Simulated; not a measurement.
# Fe2Ge2Er, a composed functional: a self-consistent calculation at fixed positions

Program: an electronic-structure code (development build), plane waves with its own PAW datasets. The cell is strained, with displaced atoms. It was generated, and needn't be a real material.

## Input

Lengths are in Å, energies in eV and positions fractional. Keys for the starting density, mixing and convergence are left out.

```yaml
crystal:
  lattice:
    - [0.000164, 3.963107, -0.054177]
    - [3.953138, 0.000164, -0.03468]
    - [2.022589, 2.053402, -5.188869]
  atoms:
    - { symbol: Fe, position: [0.752189, 0.242929, 0.505288] }
    - { symbol: Fe, position: [0.241268, 0.744556, 0.510467] }
    - { symbol: Ge, position: [0.366974, 0.375627, 0.247454] }
    - { symbol: Ge, position: [0.618323, 0.619725, 0.756427] }
    - { symbol: Er, position: [0.995939, 0.010702, 0.997864] }
kpoints:
  mp_grid: { grid: [5, 5, 4], shift: [0.5, 0.0, 0.0] }
magnetization:
  spin_polarized: false
scf:
  occupations: { method: fermi_dirac }
  lower_state_search: "off"
hamiltonian:
  pseudopotentials: { kind: paw }
  xc: { exchange: { rpw86: 0.37, rpbe: 0.63 }, correlation: lda }
basis:
  ecutwfc: 420
```

## Result

- Free energy: -29931.2429 eV per cell, -5986.2486 eV per atom (its zero depends on the PAW datasets)
- Energy extrapolated to zero smearing: -29930.8854 eV per cell
- Valence electrons: 82
- k-points at the start of the run: 51
- Spin: not polarised

Electrons near each atom are the smooth valence density's integral over a sphere (radii in Å: Fe 1.40, Ge 1.40, Er 1.40). The spheres may overlap, only waves up to 11 Å⁻¹ are summed, and the values aren't ionic charges.

| Atom | Electrons |
|---|---|
| Fe 1 | 15.94 |
| Fe 2 | 15.93 |
| Ge 3 | 13.42 |
| Ge 4 | 13.49 |
| Er 5 | 20.06 |

Long-wave Fourier components of the smooth valence density, as its integral over the cell times exp(-iG·r), in electrons:

| h k l | d, Å | Re | Im |
|---|---|---|---|
| 0 0 1 | 5.142 | -9.06 | 1.65 |
| 1 0 1 | 3.732 | 0.17 | 0.12 |
| 0 1 1 | 3.712 | 0.40 | -0.92 |
| 0 1 0 | 3.668 | 0.92 | -1.33 |
| 1 0 0 | 3.663 | 2.06 | -0.26 |
| 1 -1 0 | 2.799 | 10.4 | 2.30 |
| 1 1 1 | 2.798 | 10.5 | 0.29 |
| 1 0 2 | 2.629 | 25.2 | 0.95 |
| 0 1 2 | 2.613 | 26.2 | -0.70 |
| 0 0 2 | 2.571 | 15.9 | -1.28 |
| 0 1 -1 | 2.567 | 25.1 | -0.71 |
| 1 0 -1 | 2.558 | 24.1 | 0.79 |
| 1 1 2 | 2.491 | 33.8 | -0.97 |
| 1 -1 1 | 2.465 | 33.6 | -0.03 |

This state isn't known to be the ground state.
